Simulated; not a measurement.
# Ru4Lu4Si4, PBE with spin-orbit coupling: a self-consistent calculation at fixed positions

Program: an electronic-structure code (development build), plane waves with its own PAW datasets. The cell is a known structure type with other elements put in, then strained and with its atoms displaced. It was generated, and needn't be a real material.

## Input

Lengths are in Å, energies in eV and positions fractional. Keys for the starting density, mixing and convergence are left out.

```yaml
crystal:
  lattice:
    - [6.590513, 0.063684, 0.107015]
    - [0.039461, 3.89394, -0.004263]
    - [0.117795, -0.007573, 7.443411]
  atoms:
    - { symbol: Ru, position: [0.169377, 0.257581, 0.566338] }
    - { symbol: Ru, position: [0.331269, 0.74507, 0.060868] }
    - { symbol: Ru, position: [0.672737, 0.251189, 0.934204] }
    - { symbol: Ru, position: [0.827537, 0.762434, 0.433884] }
    - { symbol: Lu, position: [0.507609, 0.266079, 0.307581] }
    - { symbol: Lu, position: [0.989587, 0.755836, 0.810377] }
    - { symbol: Lu, position: [0.005697, 0.24424, 0.201011] }
    - { symbol: Lu, position: [0.493598, 0.744065, 0.694733] }
    - { symbol: Si, position: [0.795992, 0.264113, 0.608248] }
    - { symbol: Si, position: [0.707789, 0.730321, 0.099902] }
    - { symbol: Si, position: [0.289274, 0.243776, 0.889851] }
    - { symbol: Si, position: [0.213637, 0.749219, 0.394512] }
kpoints:
  mp_grid: { grid: [3, 5, 3], shift: [0.0, 0.5, 0.0] }
magnetization:
  noncollinear: true
  spin_orbit: true
scf:
  occupations: { method: fermi_dirac }
hamiltonian:
  pseudopotentials: { kind: paw_fr }
  xc: pbe
basis:
  ecutwfc: 420
```

## Result

- Free energy: -85071.3416 eV per cell, -7089.2785 eV per atom (its zero depends on the PAW datasets)
- Energy extrapolated to zero smearing: -85071.2227 eV per cell
- Valence electrons: 180
- k-points at the start of the run: 23
- Spin: spinor wavefunctions, with every site's spin moment under 0.01 μB

Electrons near each atom are the smooth valence density's integral over a sphere (radii in Å: Ru 1.40, Lu 1.40, Si 1.40). The spheres may overlap, only waves up to 11 Å⁻¹ are summed, and the values aren't ionic charges.

| Atom | Electrons |
|---|---|
| Ru 1 | 15.54 |
| Ru 2 | 15.50 |
| Ru 3 | 15.54 |
| Ru 4 | 15.51 |
| Lu 5 | 23.14 |
| Lu 6 | 23.15 |
| Lu 7 | 23.13 |
| Lu 8 | 23.15 |
| Si 9 | 4.01 |
| Si 10 | 4.03 |
| Si 11 | 3.96 |
| Si 12 | 3.96 |

Long-wave Fourier components of the smooth valence density, as its integral over the cell times exp(-iG·r), in electrons:

| h k l | d, Å | Re | Im |
|---|---|---|---|
| 0 0 1 | 7.441 | -0.23 | 0.21 |
| 1 0 0 | 6.587 | -0.04 | 1.09 |
| 1 0 1 | 5.013 | 4.07 | -0.27 |
| 1 0 -1 | 4.855 | 3.97 | 0.78 |
| 0 1 0 | 3.893 | -1.75 | 0.07 |
| 0 0 2 | 3.720 | -25.7 | 3.09 |
| 0 1 -1 | 3.453 | 49.3 | 0.94 |
| 0 1 1 | 3.446 | -47.9 | 2.35 |
| 1 1 0 | 3.381 | 4.00 | 0.33 |
| 1 -1 0 | 3.323 | 4.40 | 1.64 |
| 2 0 0 | 3.293 | 44.3 | 0.98 |
| 1 0 2 | 3.285 | -24.5 | 0.79 |
| 1 0 -2 | 3.196 | 22.7 | -1.84 |
| 1 1 1 | 3.095 | 27.2 | -1.71 |

This state isn't known to be the ground state.
